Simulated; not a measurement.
# TbO2, PBE +U with spin-orbit coupling: a self-consistent calculation at fixed positions

Program: an electronic-structure code (development build), plane waves with its own PAW datasets. The cell is a known structure type with other elements put in, at an estimated volume, with no exact symmetry. It was generated, and needn't be a real material.

## Input

Lengths are in Å, energies in eV and positions fractional. Keys for the starting density, mixing and convergence are left out.

```yaml
crystal:
  lattice:
    - [0.0, 2.60262898, 2.60262898]
    - [2.60262898, 0.0, 2.60262898]
    - [2.60262898, 2.60262898, 0.0]
  atoms:
    - { symbol: Tb, position: [0.995752998, 0.990644009, 0.995587429] }
    - { symbol: O, position: [0.234546214, 0.270315321, 0.256201892] }
    - { symbol: O, position: [0.717832917, 0.768888194, 0.770009962] }
kpoints:
  mp_grid: { grid: [6, 6, 6], shift: [0.0, 0.0, 0.0] }
magnetization:
  noncollinear: true
  spin_orbit: true
scf:
  occupations: { method: fermi_dirac, width: 0.0111 }
hamiltonian:
  pseudopotentials: { kind: paw_fr }
  xc: pbe
  hubbard:
    projectors: all-electron-ortho-atomic
    sites: [{ species: Tb, l: f, u_eff: 3.2 }]
basis:
  ecutwfc: 420
```

## Result

- Free energy: -11086.9026 eV per cell, -3695.6342 eV per atom (its zero depends on the PAW datasets)
- Energy extrapolated to zero smearing: -11086.9014 eV per cell
- Valence electrons: 31
- k-points at the start of the run: 112
- Spin: spinor wavefunctions, with every site's spin moment under 0.01 μB

Electrons near each atom are the smooth valence density's integral over a sphere (radii in Å: Tb 1.40, O 0.95). The spheres may overlap, only waves up to 11 Å⁻¹ are summed, and the values aren't ionic charges.

| Atom | Electrons |
|---|---|
| Tb 1 | 17.16 |
| O 2 | 5.69 |
| O 3 | 5.69 |

Eigenvalues of the Hubbard occupation matrices (spin and orbital together):

- Tb 1 4f: 0.03 0.03 0.04 0.04 0.10 0.10 0.90 0.90 0.99 0.99 0.99 0.99 0.99 0.99

Long-wave Fourier components of the smooth valence density, as its integral over the cell times exp(-iG·r), in electrons:

| h k l | d, Å | Re | Im |
|---|---|---|---|
| 0 0 1 | 3.005 | 12.0 | 0.28 |
| 0 1 0 | 3.005 | 11.5 | 0.68 |
| 1 0 0 | 3.005 | 11.1 | 0.24 |
| 1 1 1 | 3.005 | 11.6 | 1.30 |
| 0 1 1 | 2.603 | 2.23 | 2.55 |
| 1 0 1 | 2.603 | 2.09 | 0.01 |
| 1 1 0 | 2.603 | 2.07 | 0.66 |
| 0 1 -1 | 1.840 | 12.0 | -0.02 |
| 1 0 -1 | 1.840 | 11.9 | 1.22 |
| 1 1 2 | 1.840 | 11.9 | 0.20 |
| 1 2 1 | 1.840 | 11.9 | 0.18 |
| 1 -1 0 | 1.840 | 11.8 | 1.24 |
| 2 1 1 | 1.840 | 11.9 | 1.43 |
| 0 1 2 | 1.569 | 4.67 | 0.65 |

A later search on this cell and these settings reached a state 1869 meV per atom lower, so the state above isn't the ground state. An open f shell has many self-consistent states, and a run often ends in a higher one.
